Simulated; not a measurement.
# F6MgPd, PBE: a self-consistent calculation at fixed positions

Program: an electronic-structure code (development build), plane waves with its own PAW datasets. The cell matches entry 1537398 of the Crystallography Open Database, at 1.031 times its volume per atom.

## Input

Lengths are in Å, energies in eV and positions fractional. Keys for the starting density, mixing and convergence are left out.

```yaml
crystal:
  lattice:
    - [2.515695, 4.357305, 0.0]
    - [-2.515695, 4.357305, 0.0]
    - [0.0, -2.90487, 4.539698]
  atoms:
    - { symbol: F, position: [0.244, 0.624, 0.775] }
    - { symbol: F, position: [0.907, 0.244, 0.775] }
    - { symbol: F, position: [0.624, 0.907, 0.775] }
    - { symbol: F, position: [0.756, 0.376, 0.225] }
    - { symbol: F, position: [0.093, 0.756, 0.225] }
    - { symbol: F, position: [0.376, 0.093, 0.225] }
    - { symbol: Mg, position: [0.5, 0.5, 0.5] }
    - { symbol: Pd, position: [0.0, 0.0, 0.0] }
kpoints:
  mp_grid: { grid: [4, 4, 4], shift: [0.0, 0.0, 0.0] }
magnetization:
  spin_polarized: false
scf:
  occupations: { method: fermi_dirac }
  lower_state_search: "off"
hamiltonian:
  pseudopotentials: { kind: paw }
  xc: pbe
basis:
  ecutwfc: 420
```

## Result

- Free energy: -13746.7219 eV per cell, -1718.3402 eV per atom (its zero depends on the PAW datasets)
- Energy extrapolated to zero smearing: -13746.7218 eV per cell
- Valence electrons: 70
- k-points at the start of the run: 14
- Spin: not polarised

Electrons near each atom are the smooth valence density's integral over a sphere (radii in Å: F 0.96, Mg 1.40, Pd 1.40). The spheres may overlap, only waves up to 11 Å⁻¹ are summed, and the values aren't ionic charges.

| Atom | Electrons |
|---|---|
| F 1 | 6.74 |
| F 2 | 6.74 |
| F 3 | 6.74 |
| F 4 | 6.74 |
| F 5 | 6.74 |
| F 6 | 6.74 |
| Mg 7 | 9.21 |
| Pd 8 | 18.60 |

Long-wave Fourier components of the smooth valence density, as its integral over the cell times exp(-iG·r), in electrons:

| h k l | d, Å | Re | Im |
|---|---|---|---|
| 0 0 1 | 4.540 | 12.1 | 0.00 |
| 0 1 0 | 4.150 | 7.79 | 0.00 |
| 1 0 0 | 4.150 | 7.79 | 0.00 |
| 1 1 -1 | 4.150 | 7.79 | 0.00 |
| 0 1 -1 | 3.670 | 23.6 | 0.00 |
| 1 0 -1 | 3.670 | 23.6 | 0.00 |
| 1 1 0 | 3.670 | 23.6 | 0.00 |
| 0 1 1 | 2.683 | 14.6 | 0.00 |
| 1 0 1 | 2.683 | 14.6 | 0.00 |
| 1 1 -2 | 2.683 | 14.6 | 0.00 |
| 1 -1 0 | 2.516 | 2.08 | 0.00 |
| 1 2 -1 | 2.516 | 2.08 | 0.00 |
| 2 1 -1 | 2.516 | 2.08 | 0.00 |
| 0 1 -2 | 2.310 | 1.90 | 0.00 |

This state isn't known to be the ground state.
